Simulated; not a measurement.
# Tb4In2I4, PBE: a self-consistent calculation at fixed positions

Program: an electronic-structure code (development build), plane waves with its own PAW datasets. The cell is a known structure type with other elements put in, then strained and with its atoms displaced. It was generated, and needn't be a real material.

## Input

Lengths are in Å, energies in eV and positions fractional. Keys for the starting density, mixing and convergence are left out.

```yaml
crystal:
  lattice:
    - [8.350915, 0.042328, 0.0084]
    - [0.042328, 8.117807, -0.120651]
    - [0.004819, -0.069224, 4.771478]
  atoms:
    - { symbol: Tb, position: [0.169317, 0.62181, 0.515781] }
    - { symbol: Tb, position: [0.332897, 0.211973, 0.53951] }
    - { symbol: Tb, position: [0.841909, 0.312266, 0.510682] }
    - { symbol: Tb, position: [0.673031, 0.790998, 0.490146] }
    - { symbol: In, position: [0.014571, 0.997005, 0.00697] }
    - { symbol: In, position: [0.466922, 0.529093, 0.009206] }
    - { symbol: I, position: [0.397086, 0.855685, 0.989693] }
    - { symbol: I, position: [0.127201, 0.406438, 0.023386] }
    - { symbol: I, position: [0.681117, 0.052616, 0.965178] }
    - { symbol: I, position: [0.879011, 0.631403, 0.015286] }
kpoints:
  mp_grid: { grid: [2, 3, 4], shift: [0.5, 0.0, 0.5] }
magnetization:
  spin_polarized: false
scf:
  occupations: { method: fermi_dirac }
  lower_state_search: "off"
hamiltonian:
  pseudopotentials: { kind: paw }
  xc: pbe
basis:
  ecutwfc: 420
```

## Result

- Free energy: -81003.9447 eV per cell, -8100.3945 eV per atom (its zero depends on the PAW datasets)
- Energy extrapolated to zero smearing: -81002.2342 eV per cell
- Valence electrons: 170
- k-points at the start of the run: 12
- Spin: not polarised

Electrons near each atom are the smooth valence density's integral over a sphere (radii in Å: Tb 1.40, In 1.40, I 1.40). The spheres may overlap, only waves up to 11 Å⁻¹ are summed, and the values aren't ionic charges.

| Atom | Electrons |
|---|---|
| Tb 1 | 16.94 |
| Tb 2 | 16.81 |
| Tb 3 | 16.83 |
| Tb 4 | 16.89 |
| In 5 | 11.41 |
| In 6 | 11.50 |
| I 7 | 15.20 |
| I 8 | 15.27 |
| I 9 | 15.21 |
| I 10 | 15.21 |

Long-wave Fourier components of the smooth valence density, as its integral over the cell times exp(-iG·r), in electrons:

| h k l | d, Å | Re | Im |
|---|---|---|---|
| 1 0 0 | 8.351 | 4.63 | 0.45 |
| 0 1 0 | 8.115 | -9.72 | 8.33 |
| 1 1 0 | 5.850 | -26.3 | 6.63 |
| 1 -1 0 | 5.790 | -12.8 | 24.5 |
| 0 0 1 | 4.770 | 13.8 | 4.83 |
| 2 0 0 | 4.175 | -14.8 | 5.98 |
| 0 1 -1 | 4.166 | 5.11 | 8.27 |
| 1 0 1 | 4.146 | 3.14 | -3.58 |
| 1 0 -1 | 4.138 | -0.12 | 4.37 |
| 0 1 1 | 4.060 | 13.8 | 17.7 |
| 0 2 0 | 4.057 | -5.02 | -3.08 |
| 1 1 -1 | 3.733 | 10.8 | -0.20 |
| 2 1 0 | 3.728 | 12.4 | 5.13 |
| 1 -1 1 | 3.723 | 3.16 | 3.42 |

This state isn't known to be the ground state.
